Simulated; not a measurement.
# Eu2Cl2O4H4, r2SCAN: a self-consistent calculation at fixed positions

Program: an electronic-structure code (development build), plane waves with its own PAW datasets. The cell is a slab in vacuum. It was generated, and needn't be a real material.

## Input

Lengths are in Å, energies in eV and positions fractional. Keys for the starting density, mixing and convergence are left out.

```yaml
crystal:
  lattice:
    - [5.939161, 0.0, 0.0]
    - [0.004442, 3.692963, 0.0]
    - [0.0, 0.0, 22.61341039]
  atoms:
    - { symbol: Eu, position: [0.908485, 0.243108, 0.61646659] }
    - { symbol: Eu, position: [0.411861, 0.750925, 0.54591564] }
    - { symbol: Cl, position: [0.149754, 0.755488, 0.43001057] }
    - { symbol: Cl, position: [0.608699, 0.257581, 0.46592938] }
    - { symbol: O, position: [0.786166, 0.737612, 0.55899002] }
    - { symbol: O, position: [0.516426, 0.245962, 0.60273933] }
    - { symbol: O, position: [0.151831, 0.751545, 0.62411685] }
    - { symbol: O, position: [0.1553, 0.240817, 0.53920651] }
    - { symbol: H, position: [0.820299, 0.738398, 0.5177667] }
    - { symbol: H, position: [0.920958, 0.251343, 0.37588315] }
    - { symbol: H, position: [0.642251, 0.754003, 0.39495147] }
    - { symbol: H, position: [0.104133, 0.240895, 0.49858624] }
kpoints:
  mp_grid: { grid: [3, 5, 1], shift: [0.5, 0.0, 0.0] }
magnetization:
  spin_polarized: false
scf:
  occupations: { method: fermi_dirac }
  lower_state_search: standard
hamiltonian:
  pseudopotentials: { kind: paw }
  xc: r2scan
efield:
  axis: 3
  dipole_correction: true
basis:
  ecutwfc: 500
```

## Result

- Free energy: -22054.2660 eV per cell, -1837.8555 eV per atom (its zero depends on the PAW datasets)
- Energy extrapolated to zero smearing: -22054.0892 eV per cell
- Valence electrons: 76
- k-points at the start of the run: 8
- Spin: not polarised

Electrons near each atom are the smooth valence density's integral over a sphere (radii in Å: Eu 1.40, Cl 1.28, O 0.95, H 0.66). The spheres may overlap, only waves up to 11 Å⁻¹ are summed, and the values aren't ionic charges.

| Atom | Electrons |
|---|---|
| Eu 1 | 14.71 |
| Eu 2 | 14.73 |
| Cl 3 | 6.09 |
| Cl 4 | 6.18 |
| O 5 | 5.94 |
| O 6 | 5.59 |
| O 7 | 5.58 |
| O 8 | 5.91 |
| H 9 | 1.09 |
| H 10 | 0.35 |
| H 11 | 0.36 |
| H 12 | 1.05 |

Long-wave Fourier components of the smooth valence density, as its integral over the cell times exp(-iG·r), in electrons:

| h k l | d, Å | Re | Im |
|---|---|---|---|
| 0 0 1 | 22.613 | -65.4 | 21.8 |
| 0 0 2 | 11.307 | 39.0 | -33.6 |
| 0 0 3 | 7.538 | -8.99 | 31.4 |
| 1 0 0 | 5.939 | 1.89 | -3.09 |
| 1 0 1 | 5.744 | -0.57 | 7.25 |
| 1 0 -1 | 5.744 | 2.27 | -0.35 |
| 0 0 4 | 5.653 | -12.3 | -18.9 |
| 1 0 2 | 5.258 | -5.11 | -8.48 |
| 1 0 -2 | 5.258 | -9.18 | -0.06 |
| 1 0 3 | 4.665 | 11.3 | 5.24 |
| 1 0 -3 | 4.665 | 13.8 | 4.68 |
| 0 0 5 | 4.523 | 19.1 | 4.47 |
| 1 0 4 | 4.095 | -14.2 | 0.99 |
| 1 0 -4 | 4.095 | -12.3 | -10.7 |

This state isn't known to be the ground state.
